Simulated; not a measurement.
# Ga6Nb10, a composed functional: a self-consistent calculation at fixed positions

Program: an electronic-structure code (development build), plane waves with its own PAW datasets. The cell matches entry 1522304 of the Crystallography Open Database, at 0.968 times its volume per atom.

## Input

Lengths are in Å, energies in eV and positions fractional. Keys for the starting density, mixing and convergence are left out.

```yaml
crystal:
  lattice:
    - [-5.09528222, 5.09528222, 2.50287623]
    - [5.09528222, -5.09528222, 2.50287623]
    - [5.09528222, 5.09528222, -2.50287623]
  atoms:
    - { symbol: Ga, position: [0.6654, 0.1654, 0.8308] }
    - { symbol: Ga, position: [0.1654, 0.3346, 0.5] }
    - { symbol: Ga, position: [0.3346, 0.8346, 0.1692] }
    - { symbol: Ga, position: [0.8346, 0.6654, 0.5] }
    - { symbol: Nb, position: [0.2215, 0.0761, 0.2976] }
    - { symbol: Nb, position: [0.0761, 0.7785, 0.8546] }
    - { symbol: Nb, position: [0.7785, 0.9239, 0.7024] }
    - { symbol: Nb, position: [0.9239, 0.2215, 0.1454] }
    - { symbol: Nb, position: [0.2785, 0.5761, 0.8546] }
    - { symbol: Nb, position: [0.4239, 0.2785, 0.7024] }
    - { symbol: Nb, position: [0.7215, 0.4239, 0.1454] }
    - { symbol: Nb, position: [0.5761, 0.7215, 0.2976] }
    - { symbol: Ga, position: [0.0, 0.0, 0.0] }
    - { symbol: Ga, position: [0.5, 0.5, 0.0] }
    - { symbol: Nb, position: [0.75, 0.25, 0.5] }
    - { symbol: Nb, position: [0.25, 0.75, 0.5] }
kpoints:
  mp_grid: { grid: [4, 4, 3], shift: [0.0, 0.0, 0.0] }
magnetization:
  spin_polarized: false
scf:
  occupations: { method: fermi_dirac }
  lower_state_search: "off"
hamiltonian:
  pseudopotentials: { kind: paw }
  xc: { exchange: pbe, correlation: lyp }
basis:
  ecutwfc: 420
```

## Result

- Free energy: -68199.4536 eV per cell, -4262.4658 eV per atom (its zero depends on the PAW datasets)
- Energy extrapolated to zero smearing: -68199.2603 eV per cell
- Valence electrons: 208
- k-points at the start of the run: 17
- Spin: not polarised

Electrons near each atom are the smooth valence density's integral over a sphere (radii in Å: Ga 1.40, Nb 1.40). The spheres may overlap, only waves up to 11 Å⁻¹ are summed, and the values aren't ionic charges.

| Atom | Electrons |
|---|---|
| Ga 1 | 12.55 |
| Ga 2 | 12.55 |
| Ga 3 | 12.55 |
| Ga 4 | 12.55 |
| Nb 5 | 11.46 |
| Nb 6 | 11.46 |
| Nb 7 | 11.46 |
| Nb 8 | 11.46 |
| Nb 9 | 11.46 |
| Nb 10 | 11.46 |
| Nb 11 | 11.46 |
| Nb 12 | 11.46 |
| Ga 13 | 13.00 |
| Ga 14 | 13.00 |
| Nb 15 | 11.67 |
| Nb 16 | 11.67 |

Long-wave Fourier components of the smooth valence density, as its integral over the cell times exp(-iG·r), in electrons:

| h k l | d, Å | Re | Im |
|---|---|---|---|
| 0 0 1 | 7.206 | 3.31 | 0.00 |
| 1 -1 0 | 7.206 | 3.31 | 0.00 |
| 1 -1 1 | 5.095 | 6.39 | 0.00 |
| 1 -1 -1 | 5.095 | 6.39 | 0.00 |
| 0 0 2 | 3.603 | 10.4 | 0.00 |
| 2 -2 0 | 3.603 | 10.4 | 0.00 |
| 0 1 1 | 3.370 | 9.54 | 0.00 |
| 0 1 -2 | 3.370 | -9.54 | 0.00 |
| 1 0 1 | 3.370 | -9.54 | 0.00 |
| 1 0 -2 | 3.370 | 9.54 | 0.00 |
| 1 -2 0 | 3.370 | -9.54 | 0.00 |
| 1 -2 1 | 3.370 | 9.54 | 0.00 |
| 2 -1 0 | 3.370 | 9.54 | 0.00 |
| 2 -1 -1 | 3.370 | -9.54 | 0.00 |

This state isn't known to be the ground state.
